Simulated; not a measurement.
# Pb6Sr3Al6, a composed functional: a self-consistent calculation at fixed positions

Program: an electronic-structure code (development build), plane waves with its own PAW datasets. The cell is a slab in vacuum. It was generated, and needn't be a real material.

## Input

Lengths are in Å, energies in eV and positions fractional. Keys for the starting density, mixing and convergence are left out.

```yaml
crystal:
  lattice:
    - [6.522452, 0.0, 0.0]
    - [1.729418, -4.251767, 0.0]
    - [0.0, 0.0, 28.88108044]
  atoms:
    - { symbol: Pb, position: [0.386874, 0.272577, 0.34991265] }
    - { symbol: Pb, position: [0.669745, 0.22015, 0.50217403] }
    - { symbol: Pb, position: [0.94855, 0.074647, 0.64658421] }
    - { symbol: Pb, position: [0.966056, 0.51499, 0.39205638] }
    - { symbol: Pb, position: [0.277944, 0.386388, 0.53331786] }
    - { symbol: Pb, position: [0.537663, 0.261579, 0.68587367] }
    - { symbol: Sr, position: [0.025335, 0.01092, 0.29431032] }
    - { symbol: Sr, position: [0.349999, 0.841814, 0.44507584] }
    - { symbol: Sr, position: [0.595276, 0.713129, 0.59706441] }
    - { symbol: Al, position: [0.742641, 0.126774, 0.40360049] }
    - { symbol: Al, position: [0.047431, 0.993636, 0.56136322] }
    - { symbol: Al, position: [0.325491, 0.82971, 0.70568968] }
    - { symbol: Al, position: [0.594114, 0.722005, 0.33094015] }
    - { symbol: Al, position: [0.908854, 0.582453, 0.47871394] }
    - { symbol: Al, position: [0.187639, 0.441253, 0.62989807] }
kpoints:
  mp_grid: { grid: [3, 4, 1], shift: [0.0, 0.5, 0.0] }
magnetization:
  spin_polarized: false
scf:
  occupations: { method: fermi_dirac, width: 0.0174 }
  lower_state_search: "off"
hamiltonian:
  pseudopotentials: { kind: paw }
  xc: { exchange: r2scan, correlation: pbesol }
efield:
  axis: 3
  dipole_correction: true
basis:
  ecutwfc: 500
```

## Result

- Free energy: -85548.2282 eV per cell, -5703.2152 eV per atom (its zero depends on the PAW datasets)
- Energy extrapolated to zero smearing: -85548.2268 eV per cell
- Valence electrons: 132
- k-points at the start of the run: 6
- Spin: not polarised

Electrons near each atom are the smooth valence density's integral over a sphere (radii in Å: Pb 1.40, Sr 1.40, Al 1.40). The spheres may overlap, only waves up to 11 Å⁻¹ are summed, and the values aren't ionic charges.

| Atom | Electrons |
|---|---|
| Pb 1 | 12.37 |
| Pb 2 | 12.40 |
| Pb 3 | 12.36 |
| Pb 4 | 12.40 |
| Pb 5 | 12.43 |
| Pb 6 | 12.33 |
| Sr 7 | 7.95 |
| Sr 8 | 8.06 |
| Sr 9 | 8.06 |
| Al 10 | 2.12 |
| Al 11 | 2.12 |
| Al 12 | 1.93 |
| Al 13 | 2.06 |
| Al 14 | 2.14 |
| Al 15 | 2.08 |

Long-wave Fourier components of the smooth valence density, as its integral over the cell times exp(-iG·r), in electrons:

| h k l | d, Å | Re | Im |
|---|---|---|---|
| 0 0 1 | 28.881 | -92.8 | 1.23 |
| 0 0 2 | 14.441 | 15.8 | -0.80 |
| 0 0 3 | 9.627 | 27.1 | -1.45 |
| 0 0 4 | 7.220 | -14.9 | 2.52 |
| 1 0 0 | 6.042 | -7.30 | -2.97 |
| 1 0 1 | 5.914 | -1.69 | -7.74 |
| 1 0 -1 | 5.914 | 14.4 | 11.6 |
| 0 0 5 | 5.776 | -15.0 | 1.43 |
| 1 0 2 | 5.574 | 3.54 | 5.23 |
| 1 0 -2 | 5.574 | -13.3 | -6.10 |
| 1 0 3 | 5.117 | 5.53 | 4.12 |
| 1 0 -3 | 5.117 | 6.15 | -2.97 |
| 0 0 6 | 4.814 | 24.2 | -9.66 |
| 1 0 4 | 4.634 | -19.4 | -2.52 |

This state isn't known to be the ground state.
